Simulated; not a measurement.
# Fe2O4Na2, PBE with spin-orbit coupling: a self-consistent calculation at fixed positions

Program: an electronic-structure code (development build), plane waves with its own PAW datasets. The cell is a known structure type with other elements put in, at an estimated volume. It was generated, and needn't be a real material.

## Input

Lengths are in Å, energies in eV and positions fractional. Keys for the starting density, mixing and convergence are left out.

```yaml
crystal:
  lattice:
    - [2.87119962, 0.0, 0.0]
    - [-1.43559981, 2.48653688, 0.0]
    - [0.0, 0.0, 11.31670486]
  atoms:
    - { symbol: Fe, position: [0.6667, 0.3333, 0.25], spin: 4, spin_axis: [0.0, 0.0, 1.0] }
    - { symbol: Fe, position: [0.3334, 0.6667, 0.75], spin: -4, spin_axis: [0.0, 0.0, 1.0] }
    - { symbol: O, position: [0.3333, 0.6667, 0.1418] }
    - { symbol: O, position: [0.6666, 0.3333, 0.6418] }
    - { symbol: O, position: [0.3333, 0.6667, 0.3582] }
    - { symbol: O, position: [0.6667, 0.3334, 0.8582] }
    - { symbol: Na, position: [0.0, 0.0, 0.0] }
    - { symbol: Na, position: [0.0, 0.0, 0.5] }
kpoints:
  mp_grid: { grid: [7, 7, 2], shift: [0.0, 0.0, 0.5] }
magnetization:
  noncollinear: true
  spin_orbit: true
scf:
  occupations: { method: fermi_dirac }
hamiltonian:
  pseudopotentials: { kind: paw_fr }
  xc: pbe
basis:
  ecutwfc: 420
```

## Result

- Free energy: -14203.8814 eV per cell, -1775.4852 eV per atom (its zero depends on the PAW datasets)
- Energy extrapolated to zero smearing: -14203.7967 eV per cell
- Valence electrons: 74
- k-points at the start of the run: 98
- Spin: spinor wavefunctions
- Total spin moment of the cell: about (0.0, 0.0, 0.0) μB

Electrons near each atom are the smooth valence density's integral over a sphere (radii in Å: Fe 1.40, O 0.95, Na 1.40). The spheres may overlap, only waves up to 11 Å⁻¹ are summed, and the values aren't ionic charges. The spin moments are the program's own, under a smooth weight round each atom that overlaps its neighbours', so an atom can show some of a neighbour's spin and they needn't add up to the total.

| Atom | Electrons | Spin moment (x, y, z), μB |
|---|---|---|
| Fe 1 | 15.86 | 0.00, 0.00, 2.98 |
| Fe 2 | 15.86 | 0.00, 0.00, -2.98 |
| O 3 | 5.65 | 0.00, 0.00, 0.41 |
| O 4 | 5.65 | 0.00, 0.00, -0.41 |
| O 5 | 5.65 | 0.00, 0.00, 0.41 |
| O 6 | 5.65 | 0.00, 0.00, -0.41 |
| Na 7 | 8.63 | 0.00, 0.00, 0.00 |
| Na 8 | 8.63 | 0.00, 0.00, 0.00 |

Long-wave Fourier components of the smooth valence density, as its integral over the cell times exp(-iG·r), in electrons:

| h k l | d, Å | Re | Im |
|---|---|---|---|
| 0 0 2 | 5.658 | -17.0 | 0.00 |
| 0 0 4 | 2.829 | 19.0 | 0.00 |
| 0 1 0 | 2.486 | -5.51 | 0.00 |
| 1 0 0 | 2.486 | -5.51 | 0.00 |
| 1 -1 0 | 2.486 | -5.52 | 0.00 |
| 0 1 1 | 2.429 | -6.88 | 0.00 |
| 0 1 -1 | 2.429 | 6.87 | 0.00 |
| 1 0 1 | 2.429 | 6.87 | -0.01 |
| 1 0 -1 | 2.429 | -6.87 | 0.01 |
| 1 -1 1 | 2.429 | -6.87 | 0.01 |
| 1 -1 -1 | 2.429 | 6.87 | -0.01 |
| 0 1 2 | 2.276 | 22.5 | 0.00 |
| 0 1 -2 | 2.276 | 22.5 | 0.00 |
| 1 0 2 | 2.276 | 22.5 | 0.00 |

This state isn't known to be the ground state.
